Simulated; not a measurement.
# Cd3Ge4Na4, RPBE: a self-consistent calculation at fixed positions

Program: an electronic-structure code (development build), plane waves with its own PAW datasets. The cell is a crystal's, with a point defect. It was generated, and needn't be a real material.

## Input

Lengths are in Å, energies in eV and positions fractional. Keys for the starting density, mixing and convergence are left out.

```yaml
crystal:
  lattice:
    - [7.502162, 0.047401, 0.096366]
    - [0.027974, 4.387424, 0.053096]
    - [0.102319, 0.095528, 7.940079]
  atoms:
    - { symbol: Cd, position: [0.353179, 0.743738, 0.076444] }
    - { symbol: Cd, position: [0.15254, 0.224134, 0.578122] }
    - { symbol: Cd, position: [0.853903, 0.762516, 0.421749] }
    - { symbol: Ge, position: [0.718292, 0.758773, 0.10326] }
    - { symbol: Ge, position: [0.767629, 0.256976, 0.622241] }
    - { symbol: Ge, position: [0.215389, 0.762809, 0.392586] }
    - { symbol: Ge, position: [0.278684, 0.244857, 0.880407] }
    - { symbol: Na, position: [0.482084, 0.75669, 0.6715] }
    - { symbol: Na, position: [0.010037, 0.259872, 0.167014] }
    - { symbol: Na, position: [0.975168, 0.736071, 0.839366] }
    - { symbol: Na, position: [0.517476, 0.267001, 0.320991] }
kpoints:
  mp_grid: { grid: [3, 4, 3], shift: [0.5, 0.5, 0.0] }
magnetization:
  spin_polarized: false
scf:
  occupations: { method: methfessel_paxton, width: 0.0781 }
  lower_state_search: "off"
hamiltonian:
  pseudopotentials: { kind: paw }
  xc: rpbe
basis:
  ecutwfc: 420
```

## Result

- Free energy: -47946.2124 eV per cell, -4358.7466 eV per atom (its zero depends on the PAW datasets)
- Energy extrapolated to zero smearing: -47946.2107 eV per cell
- Valence electrons: 152
- k-points at the start of the run: 18
- Spin: not polarised

Electrons near each atom are the smooth valence density's integral over a sphere (radii in Å: Cd 1.40, Ge 1.40, Na 1.40). The spheres may overlap, only waves up to 11 Å⁻¹ are summed, and the values aren't ionic charges.

| Atom | Electrons |
|---|---|
| Cd 1 | 18.79 |
| Cd 2 | 18.86 |
| Cd 3 | 18.81 |
| Ge 4 | 12.67 |
| Ge 5 | 12.70 |
| Ge 6 | 12.89 |
| Ge 7 | 12.79 |
| Na 8 | 8.30 |
| Na 9 | 8.31 |
| Na 10 | 8.32 |
| Na 11 | 8.30 |

Long-wave Fourier components of the smooth valence density, as its integral over the cell times exp(-iG·r), in electrons:

| h k l | d, Å | Re | Im |
|---|---|---|---|
| 0 0 1 | 7.936 | -15.0 | -7.06 |
| 1 0 0 | 7.500 | 10.1 | -14.3 |
| 1 0 1 | 5.522 | -12.5 | -6.42 |
| 1 0 -1 | 5.383 | -25.3 | -13.9 |
| 0 1 0 | 4.386 | 3.10 | 16.5 |
| 0 0 2 | 3.968 | 17.4 | -12.7 |
| 0 1 1 | 3.878 | 21.1 | 14.3 |
| 1 1 0 | 3.807 | -10.4 | -9.73 |
| 0 1 -1 | 3.801 | -28.4 | 12.7 |
| 1 -1 0 | 3.766 | 14.1 | 5.95 |
| 2 0 0 | 3.750 | -25.9 | 13.9 |
| 1 0 2 | 3.545 | 14.6 | 2.42 |
| 1 1 1 | 3.478 | 2.35 | -13.6 |
| 1 0 -2 | 3.471 | -2.32 | -16.4 |

This state isn't known to be the ground state.
